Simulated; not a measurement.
# I8Pd4, r2SCAN: a self-consistent calculation at fixed positions

Program: an electronic-structure code (development build), plane waves with its own PAW datasets. The cell is disordered. It was generated, and needn't be a real material.

## Input

Lengths are in Å, energies in eV and positions fractional. Keys for the starting density, mixing and convergence are left out.

```yaml
crystal:
  lattice:
    - [6.563599, 0.439563, 0.01698]
    - [-0.953655, 6.88667, 1.1311]
    - [-0.109588, -0.289107, 8.65792]
  atoms:
    - { symbol: I, position: [0.616817, 0.747236, 0.705868] }
    - { symbol: I, position: [0.097892, 0.278326, 0.232282] }
    - { symbol: I, position: [0.33615, 0.012153, 0.881442] }
    - { symbol: I, position: [0.563329, 0.195931, 0.158706] }
    - { symbol: I, position: [0.339196, 0.553198, 0.976377] }
    - { symbol: I, position: [0.85782, 0.974218, 0.960839] }
    - { symbol: I, position: [0.869323, 0.438254, 0.906899] }
    - { symbol: I, position: [0.137801, 0.674318, 0.62043] }
    - { symbol: Pd, position: [0.992214, 0.226656, 0.630813] }
    - { symbol: Pd, position: [0.39146, 0.07652, 0.499758] }
    - { symbol: Pd, position: [0.768692, 0.599645, 0.216984] }
    - { symbol: Pd, position: [0.830049, 0.93754, 0.404241] }
kpoints:
  mp_grid: { grid: [3, 3, 2], shift: [0.5, 0.0, 0.0] }
magnetization:
  spin_polarized: false
scf:
  occupations: { method: fermi_dirac }
  lower_state_search: "off"
hamiltonian:
  pseudopotentials: { kind: paw }
  xc: r2scan
basis:
  ecutwfc: 500
```

## Result

- Free energy: -88157.8200 eV per cell, -7346.4850 eV per atom (its zero depends on the PAW datasets)
- Energy extrapolated to zero smearing: -88157.6072 eV per cell
- Valence electrons: 208
- k-points at the start of the run: 10
- Spin: not polarised

Electrons near each atom are the smooth valence density's integral over a sphere (radii in Å: I 1.40, Pd 1.40). The spheres may overlap, only waves up to 11 Å⁻¹ are summed, and the values aren't ionic charges.

| Atom | Electrons |
|---|---|
| I 1 | 14.97 |
| I 2 | 14.99 |
| I 3 | 15.00 |
| I 4 | 14.97 |
| I 5 | 15.04 |
| I 6 | 14.99 |
| I 7 | 15.01 |
| I 8 | 14.98 |
| Pd 9 | 16.89 |
| Pd 10 | 16.88 |
| Pd 11 | 16.89 |
| Pd 12 | 16.90 |

Long-wave Fourier components of the smooth valence density, as the integral over the cell of the density times exp(-iG·r), in electrons:

| h k l | d, Å | Re | Im |
|---|---|---|---|
| 0 0 1 | 8.590 | 11.0 | 8.82 |
| 0 1 0 | 6.968 | 15.8 | -7.97 |
| 1 0 0 | 6.562 | 14.3 | 13.8 |
| 0 1 1 | 5.789 | -45.0 | -2.21 |
| 1 0 -1 | 5.223 | -28.4 | 4.58 |
| 1 0 1 | 5.207 | 8.53 | 9.43 |
| 0 1 -1 | 5.099 | -2.05 | -8.79 |
| 1 -1 0 | 4.949 | 2.00 | 11.1 |
| 1 1 0 | 4.622 | -27.8 | -10.8 |
| 1 -1 -1 | 4.474 | 12.2 | 15.1 |
| 0 0 2 | 4.295 | 7.08 | -6.31 |
| 1 1 1 | 4.220 | 34.2 | 9.32 |
| 1 -1 1 | 4.124 | -16.2 | -20.8 |
| 1 1 -1 | 3.936 | -6.58 | -9.93 |

This state isn't known to be the ground state.
